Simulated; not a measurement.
# Sm2Mn4Sb4, a composed functional +U: a self-consistent calculation at fixed positions

Program: an electronic-structure code (development build), plane waves with its own PAW datasets. The cell is a slab in vacuum. It was generated, and needn't be a real material.

## Input

Lengths are in Å, energies in eV and positions fractional. Keys for the starting density, mixing and convergence are left out.

```yaml
crystal:
  lattice:
    - [7.380834, 0.0, 0.0]
    - [0.005826, -4.476896, 0.0]
    - [0.0, 0.0, 18.378217]
  atoms:
    - { symbol: Sm, position: [0.011714, 0.789302, 0.104207], spin: 5.0 }
    - { symbol: Sm, position: [0.951917, 0.237636, 0.318336], spin: 5.0 }
    - { symbol: Mn, position: [0.637256, 0.236003, 0.181985], spin: 4.5 }
    - { symbol: Mn, position: [0.590287, 0.769859, 0.388438], spin: 4.5 }
    - { symbol: Mn, position: [0.359728, 0.258925, 0.035923], spin: 4.5 }
    - { symbol: Mn, position: [0.400392, 0.709666, 0.260171], spin: 4.5 }
    - { symbol: Sb, position: [0.267696, 0.200386, 0.170269], spin: 0.0 }
    - { symbol: Sb, position: [0.258583, 0.740197, 0.393502], spin: 0.0 }
    - { symbol: Sb, position: [0.709297, 0.280076, 0.032955], spin: 0.0 }
    - { symbol: Sb, position: [0.699641, 0.793002, 0.250641], spin: 0.0 }
kpoints:
  mp_grid: { grid: [3, 4, 1], shift: [0.5, 0.0, 0.0] }
magnetization:
  spin_polarized: true
scf:
  occupations: { method: gaussian, width: 0.0753 }
hamiltonian:
  pseudopotentials: { kind: paw }
  xc: { exchange: pbe, correlation: none }
  hubbard:
    projectors: all-electron-ortho-atomic
    sites:
      - { species: Mn, l: d, u_eff: 5.49 }
      - { species: Sm, l: f, u_eff: 6.92 }
basis:
  ecutwfc: 420
```

## Result

- Free energy: -57402.8268 eV per cell, -5740.2827 eV per atom (its zero depends on the PAW datasets)
- Energy extrapolated to zero smearing: -57402.8206 eV per cell
- Valence electrons: 152
- k-points at the start of the run: 7
- Spin: collinear
- Total spin moment of the cell: about 32.4 μB

Electrons near each atom are the smooth valence density's integral over a sphere (radii in Å: Sm 1.40, Mn 1.40, Sb 1.40). The spheres may overlap, only waves up to 11 Å⁻¹ are summed, and the values aren't ionic charges. The spin moments are the program's own, from other spheres that don't overlap.

| Atom | Electrons | Spin moment, μB |
|---|---|---|
| Sm 1 | 13.82 | 5.92 |
| Sm 2 | 13.80 | 5.96 |
| Mn 3 | 14.12 | 4.29 |
| Mn 4 | 13.94 | 4.44 |
| Mn 5 | 13.85 | 4.55 |
| Mn 6 | 14.27 | 4.12 |
| Sb 7 | 13.39 | -0.09 |
| Sb 8 | 13.23 | -0.14 |
| Sb 9 | 13.15 | -0.12 |
| Sb 10 | 13.72 | -0.05 |

Long-wave Fourier components of the smooth valence density, as its integral over the cell times exp(-iG·r), in electrons:

| h k l | d, Å | Re | Im |
|---|---|---|---|
| 0 0 1 | 18.378 | 24.1 | -105 |
| 0 0 2 | 9.189 | -19.6 | -7.91 |
| 1 0 0 | 7.381 | -23.1 | 1.26 |
| 1 0 1 | 6.849 | 1.59 | 18.2 |
| 1 0 -1 | 6.849 | -2.92 | -11.4 |
| 0 0 3 | 6.126 | 17.7 | -16.9 |
| 1 0 2 | 5.754 | 3.56 | -10.1 |
| 1 0 -2 | 5.754 | 3.74 | -2.96 |
| 1 0 3 | 4.714 | -13.0 | -1.98 |
| 1 0 -3 | 4.714 | 11.5 | 13.0 |
| 0 0 4 | 4.595 | -1.61 | -7.18 |
| 0 1 0 | 4.477 | 6.43 | -0.35 |
| 0 1 1 | 4.350 | 9.27 | -45.0 |
| 0 1 -1 | 4.350 | -7.63 | -31.9 |

A later search on this cell and these settings reached a lower state, so the state above isn't the ground state. An open f shell has many self-consistent states, and a run often ends in a higher one.
